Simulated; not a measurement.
# TlRe3, PBE: a self-consistent calculation at fixed positions

Program: an electronic-structure code (development build), plane waves with its own PAW datasets. The cell is a known structure type with other elements put in, then strained and with its atoms displaced. It was generated, and needn't be a real material.

## Input

Lengths are in Å, energies in eV and positions fractional. Keys for the starting density, mixing and convergence are left out.

```yaml
crystal:
  lattice:
    - [4.126088, -0.026889, -0.001498]
    - [-0.026889, 4.021075, -0.021652]
    - [-0.001498, -0.021652, 4.142714]
  atoms:
    - { symbol: Tl, position: [0.997964, 0.943287, 0.991243] }
    - { symbol: Re, position: [0.002421, 0.413043, 0.507958] }
    - { symbol: Re, position: [0.56564, 0.998354, 0.518823] }
    - { symbol: Re, position: [0.504506, 0.459539, 0.087663] }
kpoints:
  mp_grid: { grid: [4, 5, 4], shift: [0.5, 0.0, 0.5] }
magnetization:
  spin_polarized: false
scf:
  occupations: { method: fermi_dirac }
  lower_state_search: "off"
hamiltonian:
  pseudopotentials: { kind: paw }
  xc: pbe
basis:
  ecutwfc: 420
```

## Result

- Free energy: -44044.0738 eV per cell, -11011.0184 eV per atom (its zero depends on the PAW datasets)
- Energy extrapolated to zero smearing: -44044.0101 eV per cell
- Valence electrons: 58
- k-points at the start of the run: 40
- Spin: not polarised

Electrons near each atom are the smooth valence density's integral over a sphere (radii in Å: Tl 1.40, Re 1.40). The spheres may overlap, only waves up to 11 Å⁻¹ are summed, and the values aren't ionic charges.

| Atom | Electrons |
|---|---|
| Tl 1 | 11.72 |
| Re 2 | 13.76 |
| Re 3 | 13.78 |
| Re 4 | 13.65 |

Long-wave Fourier components of the smooth valence density, as its integral over the cell times exp(-iG·r), in electrons:

| h k l | d, Å | Re | Im |
|---|---|---|---|
| 0 0 1 | 4.143 | -3.22 | -3.37 |
| 1 0 0 | 4.126 | -0.80 | 4.60 |
| 0 1 0 | 4.021 | -0.37 | -4.99 |
| 1 0 -1 | 2.925 | -0.52 | -6.99 |
| 1 0 1 | 2.922 | -1.04 | 1.26 |
| 0 1 -1 | 2.901 | -0.41 | -0.25 |
| 1 -1 0 | 2.899 | -0.03 | 3.01 |
| 0 1 1 | 2.870 | -2.34 | 9.61 |
| 1 1 0 | 2.861 | -0.15 | 3.24 |
| 1 -1 1 | 2.383 | 19.2 | -12.6 |
| 1 -1 -1 | 2.367 | 21.4 | -5.18 |
| 1 1 -1 | 2.363 | 19.8 | 7.34 |
| 1 1 1 | 2.345 | 20.5 | 0.00 |
| 0 0 2 | 2.071 | 15.6 | -5.44 |

This state isn't known to be the ground state.
